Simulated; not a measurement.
# F4Ga4, PBE: a self-consistent calculation at fixed positions

Program: an electronic-structure code (development build), plane waves with its own PAW datasets. The cell is a known structure type with other elements put in, then strained and with its atoms displaced. It was generated, and needn't be a real material.

## Input

Lengths are in Å, energies in eV and positions fractional. Keys for the starting density, mixing and convergence are left out.

```yaml
crystal:
  lattice:
    - [4.631188, 0.000294, 0.001491]
    - [0.000346, 5.426724, 0.001552]
    - [0.001493, 0.001321, 4.63871]
  atoms:
    - { symbol: F, position: [0.268649, 0.900877, 0.628723] }
    - { symbol: F, position: [0.760241, 0.885149, 0.315948] }
    - { symbol: Ga, position: [0.257857, 0.481357, 0.799219] }
    - { symbol: Ga, position: [0.769371, 0.548207, 0.275978] }
    - { symbol: Ga, position: [0.257704, 0.967682, 0.21989] }
    - { symbol: Ga, position: [0.711298, 0.94695, 0.792884] }
    - { symbol: F, position: [0.23435, 0.517791, 0.179965] }
    - { symbol: F, position: [0.741825, 0.543597, 0.765169] }
kpoints:
  mp_grid: { grid: [4, 4, 4], shift: [0.5, 0.0, 0.0] }
magnetization:
  spin_polarized: false
scf:
  occupations: { method: gaussian, width: 0.0178 }
  lower_state_search: "off"
hamiltonian:
  pseudopotentials: { kind: paw }
  xc: pbe
basis:
  ecutwfc: 420
```

## Result

- Free energy: -18363.7083 eV per cell, -2295.4635 eV per atom (its zero depends on the PAW datasets)
- Energy extrapolated to zero smearing: -18363.7083 eV per cell
- Valence electrons: 80
- k-points at the start of the run: 32
- Spin: not polarised

Electrons near each atom are the smooth valence density's integral over a sphere (radii in Å: F 0.96, Ga 1.40). The spheres may overlap, only waves up to 11 Å⁻¹ are summed, and the values aren't ionic charges.

| Atom | Electrons |
|---|---|
| F 1 | 6.73 |
| F 2 | 6.76 |
| Ga 3 | 12.30 |
| Ga 4 | 12.23 |
| Ga 5 | 11.94 |
| Ga 6 | 11.82 |
| F 7 | 6.77 |
| F 8 | 6.70 |

Long-wave Fourier components of the smooth valence density, as its integral over the cell times exp(-iG·r), in electrons:

| h k l | d, Å | Re | Im |
|---|---|---|---|
| 0 1 0 | 5.427 | -2.85 | 18.3 |
| 0 0 1 | 4.639 | 2.88 | -1.12 |
| 1 0 0 | 4.631 | -2.38 | -0.30 |
| 0 1 1 | 3.527 | -2.07 | -4.46 |
| 0 1 -1 | 3.525 | -7.84 | -1.67 |
| 1 1 0 | 3.523 | -10.3 | -1.01 |
| 1 -1 0 | 3.522 | 2.64 | 0.23 |
| 1 0 1 | 3.279 | -1.74 | -8.75 |
| 1 0 -1 | 3.276 | 0.72 | 0.95 |
| 1 1 1 | 2.807 | -15.9 | 7.96 |
| 1 -1 1 | 2.805 | -17.0 | 7.00 |
| 1 -1 -1 | 2.805 | 18.2 | 8.01 |
| 1 1 -1 | 2.804 | 13.6 | 6.84 |
| 0 2 0 | 2.713 | 41.8 | 12.1 |

This state isn't known to be the ground state.
